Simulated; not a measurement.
# NC3B2SiOH6F3, r2SCAN: a self-consistent calculation at fixed positions

Program: an electronic-structure code (development build), plane waves with its own PAW datasets. The system is an isolated atom, molecule or cluster in a periodic box.

## Input

Lengths are in Å, energies in eV and positions fractional. Keys for the starting density, mixing and convergence are left out.

```yaml
crystal:
  lattice:
    - [13.128024, 0.0, 0.0]
    - [0.0, 12.974331, 0.0]
    - [0.0, 0.0, 16.424569]
  atoms:
    - { symbol: "N", position: [0.421453288, 0.632028982, 0.437484721] }
    - { symbol: C, position: [0.397639645, 0.517168898, 0.46238039] }
    - { symbol: B, position: [0.509043098, 0.460976072, 0.462231664] }
    - { symbol: C, position: [0.602969723, 0.499515154, 0.49872396] }
    - { symbol: C, position: [0.579677146, 0.548651813, 0.583928106] }
    - { symbol: Si, position: [0.544315639, 0.602614542, 0.657209379] }
    - { symbol: O, position: [0.510199122, 0.357923071, 0.410580245] }
    - { symbol: B, position: [0.497306253, 0.386339824, 0.324502686] }
    - { symbol: H, position: [0.47600682, 0.66334742, 0.474784945] }
    - { symbol: H, position: [0.445311861, 0.627698701, 0.373457078] }
    - { symbol: H, position: [0.36854776, 0.526814115, 0.521525261] }
    - { symbol: F, position: [0.332711318, 0.482698383, 0.413585105] }
    - { symbol: H, position: [0.651424294, 0.559591352, 0.46424071] }
    - { symbol: F, position: [0.667288682, 0.412510402, 0.518675974] }
    - { symbol: H, position: [0.520552193, 0.647661818, 0.73406657] }
    - { symbol: H, position: [0.545269154, 0.452531855, 0.296427558] }
    - { symbol: F, position: [0.432902277, 0.33665258, 0.26593343] }
kpoints:
  mp_grid: { grid: [1, 1, 1], shift: [0.0, 0.0, 0.0] }
magnetization:
  spin_polarized: false
scf:
  occupations: { method: fermi_dirac }
  lower_state_search: "off"
hamiltonian:
  pseudopotentials: { kind: paw }
  xc: r2scan
basis:
  ecutwfc: 500
```

## Result

- Free energy: -5178.2915 eV per cell, -304.6054 eV per atom (its zero depends on the PAW datasets)
- Energy extrapolated to zero smearing: -5178.2915 eV per cell
- Valence electrons: 60
- k-points at the start of the run: 1
- Spin: not polarised

Electrons near each atom are the smooth valence density's integral over a sphere (radii in Å: N 1.02, C 1.06, B 1.15, Si 1.40, O 0.95, H 0.66, F 0.96). The spheres may overlap, only waves up to 11 Å⁻¹ are summed, and the values aren't ionic charges.

| Atom | Electrons |
|---|---|
| N 1 | 5.27 |
| C 2 | 5.30 |
| B 3 | 3.61 |
| C 4 | 4.63 |
| C 5 | 4.15 |
| Si 6 | 4.39 |
| O 7 | 5.79 |
| B 8 | 3.98 |
| H 9 | 0.94 |
| H 10 | 0.83 |
| H 11 | 0.95 |
| F 12 | 6.99 |
| H 13 | 0.79 |
| F 14 | 6.78 |
| H 15 | 0.71 |
| H 16 | 0.83 |
| F 17 | 6.77 |

Long-wave Fourier components of the smooth valence density, as its integral over the cell times exp(-iG·r), in electrons:

| h k l | d, Å | Re | Im |
|---|---|---|---|
| 0 0 1 | 16.425 | -44.5 | -14.9 |
| 1 0 0 | 13.128 | -47.1 | -1.82 |
| 0 1 0 | 12.974 | -47.1 | -7.81 |
| 1 0 1 | 10.255 | 24.0 | 11.6 |
| 1 0 -1 | 10.255 | 43.1 | -13.4 |
| 0 1 1 | 10.181 | 25.7 | 12.3 |
| 0 1 -1 | 10.181 | 48.1 | -7.13 |
| 1 1 0 | 9.228 | 37.4 | 6.87 |
| 1 -1 0 | 9.228 | 34.5 | -5.16 |
| 0 0 2 | 8.212 | 18.4 | 14.7 |
| 1 1 1 | 8.045 | -13.2 | -7.13 |
| 1 1 -1 | 8.045 | -48.7 | 5.86 |
| 1 -1 1 | 8.045 | -26.5 | -7.09 |
| 1 -1 -1 | 8.045 | -20.1 | 10.9 |

This state isn't known to be the ground state.
